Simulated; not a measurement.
# C2N2K2H2BaGa2, LDA: a self-consistent calculation at fixed positions

Program: an electronic-structure code (development build), plane waves with its own PAW datasets. The cell is a stack of two films. It was generated, and needn't be a real material.

## Input

Lengths are in Å, energies in eV and positions fractional. Keys for the starting density, mixing and convergence are left out.

```yaml
crystal:
  lattice:
    - [4.177432, 0.004485, -0.002239]
    - [0.003186, -5.056656, 0.002793]
    - [-0.005087, -0.005252, 9.484088]
  atoms:
    - { symbol: C, position: [0.095256, 0.964918, 0.078504] }
    - { symbol: C, position: [0.119226, 0.475015, 0.361329] }
    - { symbol: "N", position: [0.234807, 0.935942, 0.16996] }
    - { symbol: "N", position: [0.271331, 0.483311, 0.460509] }
    - { symbol: K, position: [0.68909, 0.448214, 0.148517] }
    - { symbol: K, position: [0.732511, 0.928073, 0.424025] }
    - { symbol: H, position: [0.247815, 0.611791, 0.775722] }
    - { symbol: H, position: [0.720226, 0.337527, 0.918556] }
    - { symbol: Ba, position: [0.724014, 0.47271, 0.620542] }
    - { symbol: Ga, position: [0.213582, 0.922937, 0.769465] }
    - { symbol: Ga, position: [0.715316, 0.002963, 0.91853] }
kpoints:
  mp_grid: { grid: [4, 4, 2], shift: [0.5, 0.5, 0.0] }
magnetization:
  spin_polarized: false
scf:
  occupations: { method: fermi_dirac, width: 0.0741 }
  lower_state_search: "off"
hamiltonian:
  pseudopotentials: { kind: paw }
  xc: lda
basis:
  ecutwfc: 420
```

## Result

- Free energy: -17449.1860 eV per cell, -1586.2896 eV per atom (its zero depends on the PAW datasets)
- Energy extrapolated to zero smearing: -17449.1620 eV per cell
- Valence electrons: 74
- k-points at the start of the run: 16
- Spin: not polarised

Electrons near each atom are the smooth valence density's integral over a sphere (radii in Å: C 1.06, N 1.02, K 1.40, H 0.66, Ba 1.40, Ga 1.40). The spheres may overlap, only waves up to 11 Å⁻¹ are summed, and the values aren't ionic charges.

| Atom | Electrons |
|---|---|
| C 1 | 5.02 |
| C 2 | 4.69 |
| N 3 | 5.58 |
| N 4 | 5.46 |
| K 5 | 7.89 |
| K 6 | 7.87 |
| H 7 | 0.67 |
| H 8 | 0.64 |
| Ba 9 | 7.47 |
| Ga 10 | 12.20 |
| Ga 11 | 12.19 |

Long-wave Fourier components of the smooth valence density, as its integral over the cell times exp(-iG·r), in electrons:

| h k l | d, Å | Re | Im |
|---|---|---|---|
| 0 0 1 | 9.484 | 3.18 | 5.48 |
| 0 1 0 | 5.057 | 12.8 | 6.02 |
| 0 0 2 | 4.742 | -0.55 | 4.84 |
| 0 1 1 | 4.464 | 12.4 | 9.80 |
| 0 1 -1 | 4.460 | 19.3 | -12.0 |
| 1 0 0 | 4.177 | 0.53 | 5.62 |
| 1 0 -1 | 3.825 | -3.23 | 4.58 |
| 1 0 1 | 3.821 | 2.19 | 4.10 |
| 0 1 2 | 3.461 | -4.72 | 9.73 |
| 0 1 -2 | 3.457 | 0.68 | -18.1 |
| 1 -1 0 | 3.221 | -3.73 | -3.91 |
| 1 1 0 | 3.220 | 9.35 | -0.13 |
| 0 0 3 | 3.161 | -10.4 | -8.78 |
| 1 0 -2 | 3.136 | -0.14 | 14.5 |

This state isn't known to be the ground state.
